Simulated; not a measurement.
# V2P2, PBE +U: a self-consistent calculation at fixed positions

Program: an electronic-structure code (development build), plane waves with its own PAW datasets. The cell is a known structure type with other elements put in, at an estimated volume. It was generated, and needn't be a real material.

## Input

Lengths are in Å, energies in eV and positions fractional. Keys for the starting density, mixing and convergence are left out.

```yaml
crystal:
  lattice:
    - [4.99139232, 2.49569616, 2.49569616]
    - [2.49569616, 4.99139232, 2.49569616]
    - [2.49569616, 2.49569616, 4.99139232]
  atoms:
    - { symbol: V, position: [0.0, 0.0, 0.0], spin: 2.0 }
    - { symbol: V, position: [0.5, 0.5, 0.5], spin: -2.0 }
    - { symbol: P, position: [0.25, 0.25, 0.25] }
    - { symbol: P, position: [0.75, 0.75, 0.75] }
kpoints:
  mp_grid: { grid: [6, 6, 6], shift: [0.5, 0.5, 0.5] }
magnetization:
  spin_polarized: true
scf:
  occupations: { method: fermi_dirac }
hamiltonian:
  pseudopotentials: { kind: paw }
  xc: pbe
  hubbard:
    sites: [{ species: V, l: d, u_eff: 2.97 }]
    projectors: all-electron-ortho-atomic
basis:
  ecutwfc: 420
```

## Result

- Free energy: -7332.9810 eV per cell, -1833.2453 eV per atom (its zero depends on the PAW datasets)
- Energy extrapolated to zero smearing: -7332.9643 eV per cell
- Valence electrons: 36
- k-points at the start of the run: 108 (the crystal's symmetry wasn't imposed)
- Spin: collinear
- Total spin moment of the cell: about 0.0 μB

Electrons near each atom are the smooth valence density's integral over a sphere (radii in Å: V 1.40, P 1.39). The spheres may overlap, only waves up to 11 Å⁻¹ are summed, and the values aren't ionic charges. The spin moments are the program's own, from other spheres that don't overlap.

| Atom | Electrons | Spin moment, μB |
|---|---|---|
| V 1 | 12.18 | 1.92 |
| V 2 | 12.18 | -1.92 |
| P 3 | 4.82 | 0.00 |
| P 4 | 4.82 | 0.00 |

Long-wave Fourier components of the smooth valence density, as the integral over the cell of the density times exp(-iG·r), in electrons:

| h k l | d, Å | Re | Im |
|---|---|---|---|
| 0 1 1 | 2.882 | 12.8 | 0.00 |
| 1 0 1 | 2.882 | 12.8 | 0.00 |
| 1 1 0 | 2.882 | 12.8 | 0.00 |
| 2 2 2 | 2.882 | 12.8 | 0.00 |
| 1 1 2 | 2.496 | 16.5 | 0.00 |
| 1 2 1 | 2.496 | 16.3 | 0.00 |
| 2 1 1 | 2.496 | 16.5 | 0.00 |
| 0 1 -1 | 1.765 | 9.91 | 0.00 |
| 1 0 -1 | 1.765 | 9.85 | 0.00 |
| 1 -1 0 | 1.765 | 9.91 | 0.00 |
| 2 3 3 | 1.765 | 9.73 | 0.00 |
| 3 2 3 | 1.765 | 9.88 | 0.00 |
| 3 3 2 | 1.765 | 9.73 | 0.00 |
| 1 2 3 | 1.505 | 8.01 | 0.00 |

This state isn't known to be the ground state.
